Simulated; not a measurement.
# WSb2, PBE: a self-consistent calculation at fixed positions

Program: an electronic-structure code (development build), plane waves with its own PAW datasets. The cell is a known structure type with other elements put in, then strained and with its atoms displaced. It was generated, and needn't be a real material.

## Input

Lengths are in Å, energies in eV and positions fractional. Keys for the starting density, mixing and convergence are left out.

```yaml
crystal:
  lattice:
    - [0.021614, 3.469202, -0.157623]
    - [3.503341, 0.021614, -0.038639]
    - [1.830871, 2.024409, -6.207869]
  atoms:
    - { symbol: W, position: [0.968827, 0.985448, 0.016907] }
    - { symbol: Sb, position: [0.33937, 0.295348, 0.322026] }
    - { symbol: Sb, position: [0.675901, 0.654183, 0.665472] }
kpoints:
  mp_grid: { grid: [6, 5, 3], shift: [0.0, 0.5, 0.5] }
magnetization:
  spin_polarized: false
scf:
  occupations: { method: fermi_dirac }
  lower_state_search: "off"
hamiltonian:
  pseudopotentials: { kind: paw }
  xc: pbe
basis:
  ecutwfc: 420
```

## Result

- Free energy: -23350.8920 eV per cell, -7783.6307 eV per atom (its zero depends on the PAW datasets)
- Energy extrapolated to zero smearing: -23350.8410 eV per cell
- Valence electrons: 44
- k-points at the start of the run: 46
- Spin: not polarised

Electrons near each atom are the smooth valence density's integral over a sphere (radii in Å: W 1.40, Sb 1.40). The spheres may overlap, only waves up to 11 Å⁻¹ are summed, and the values aren't ionic charges.

| Atom | Electrons |
|---|---|
| W 1 | 11.95 |
| Sb 2 | 13.06 |
| Sb 3 | 12.96 |

Long-wave Fourier components of the smooth valence density, as its integral over the cell times exp(-iG·r), in electrons:

| h k l | d, Å | Re | Im |
|---|---|---|---|
| 0 0 1 | 6.090 | -0.42 | -1.74 |
| 1 0 1 | 3.409 | -2.20 | 0.87 |
| 0 1 1 | 3.385 | -3.07 | -2.40 |
| 0 1 0 | 3.347 | -0.05 | -0.58 |
| 1 0 0 | 3.250 | -1.52 | 2.00 |
| 0 0 2 | 3.045 | -2.69 | -2.35 |
| 1 0 2 | 2.759 | 23.0 | 0.39 |
| 0 1 2 | 2.680 | 21.6 | 2.93 |
| 0 1 -1 | 2.624 | 21.5 | 3.07 |
| 1 0 -1 | 2.522 | 20.4 | 0.41 |
| 1 1 1 | 2.474 | 20.1 | 3.22 |
| 1 -1 0 | 2.448 | 19.8 | -2.38 |
| 1 1 2 | 2.359 | 0.17 | -0.59 |
| 1 -1 1 | 2.311 | -2.24 | 1.22 |

This state isn't known to be the ground state.
